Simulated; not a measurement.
# P6Ti8, PBE: a self-consistent calculation at fixed positions

Program: an electronic-structure code (development build), plane waves with its own PAW datasets. The cell is strained, with displaced atoms. It was generated, and needn't be a real material.

## Input

Lengths are in Å, energies in eV and positions fractional. Keys for the starting density, mixing and convergence are left out.

```yaml
crystal:
  lattice:
    - [-3.890554, 3.747044, 3.7857]
    - [3.875469, -3.792408, 3.815979]
    - [3.866125, 3.767979, -3.831063]
  atoms:
    - { symbol: P, position: [0.248066, 0.621532, 0.369335] }
    - { symbol: P, position: [0.379425, 0.256038, 0.624552] }
    - { symbol: P, position: [0.756309, 0.868352, 0.125885] }
    - { symbol: P, position: [0.135761, 0.748283, 0.888602] }
    - { symbol: P, position: [0.62278, 0.366088, 0.237526] }
    - { symbol: P, position: [0.881687, 0.11965, 0.750873] }
    - { symbol: Ti, position: [0.150262, 0.142858, 0.129419] }
    - { symbol: Ti, position: [0.851792, 0.506123, 0.999556] }
    - { symbol: Ti, position: [0.491798, 0.997199, 0.348275] }
    - { symbol: Ti, position: [0.98344, 0.851543, 0.498787] }
    - { symbol: Ti, position: [0.348369, 0.496358, 0.001462] }
    - { symbol: Ti, position: [0.656402, 0.643159, 0.650585] }
    - { symbol: Ti, position: [0.997759, 0.354593, 0.497029] }
    - { symbol: Ti, position: [0.495656, 0.997633, 0.857686] }
kpoints:
  mp_grid: { grid: [4, 4, 4], shift: [0.5, 0.0, 0.5] }
magnetization:
  spin_polarized: false
scf:
  occupations: { method: fermi_dirac, width: 0.0188 }
  lower_state_search: "off"
hamiltonian:
  pseudopotentials: { kind: paw }
  xc: pbe
basis:
  ecutwfc: 420
```

## Result

- Free energy: -24546.9181 eV per cell, -1753.3513 eV per atom (its zero depends on the PAW datasets)
- Energy extrapolated to zero smearing: -24546.9109 eV per cell
- Valence electrons: 126
- k-points at the start of the run: 32
- Spin: not polarised

Electrons near each atom are the smooth valence density's integral over a sphere (radii in Å: P 1.39, Ti 1.40). The spheres may overlap, only waves up to 11 Å⁻¹ are summed, and the values aren't ionic charges.

| Atom | Electrons |
|---|---|
| P 1 | 4.73 |
| P 2 | 4.72 |
| P 3 | 4.76 |
| P 4 | 4.83 |
| P 5 | 4.80 |
| P 6 | 4.79 |
| Ti 7 | 11.02 |
| Ti 8 | 11.00 |
| Ti 9 | 10.97 |
| Ti 10 | 10.98 |
| Ti 11 | 11.00 |
| Ti 12 | 10.96 |
| Ti 13 | 10.92 |
| Ti 14 | 10.93 |

Long-wave Fourier components of the smooth valence density, as its integral over the cell times exp(-iG·r), in electrons:

| h k l | d, Å | Re | Im |
|---|---|---|---|
| 1 0 -1 | 5.435 | 0.04 | -2.95 |
| 0 1 0 | 5.413 | -0.26 | 0.62 |
| 1 -1 0 | 5.409 | 1.04 | -1.52 |
| 0 1 -1 | 5.376 | 0.31 | 0.06 |
| 0 0 1 | 5.375 | 2.13 | -0.18 |
| 1 0 0 | 5.312 | 0.46 | 0.24 |
| 1 -1 -1 | 3.871 | 0.07 | -1.97 |
| 1 1 -1 | 3.801 | -0.69 | -0.88 |
| 1 -1 1 | 3.757 | 0.13 | 0.67 |
| 1 -2 0 | 3.144 | -14.8 | -8.82 |
| 2 -1 -1 | 3.139 | 15.4 | -11.6 |
| 1 0 -2 | 3.139 | 16.0 | 8.05 |
| 1 1 -2 | 3.120 | 12.7 | 9.07 |
| 0 2 -1 | 3.118 | 14.3 | -10.2 |

This state isn't known to be the ground state.
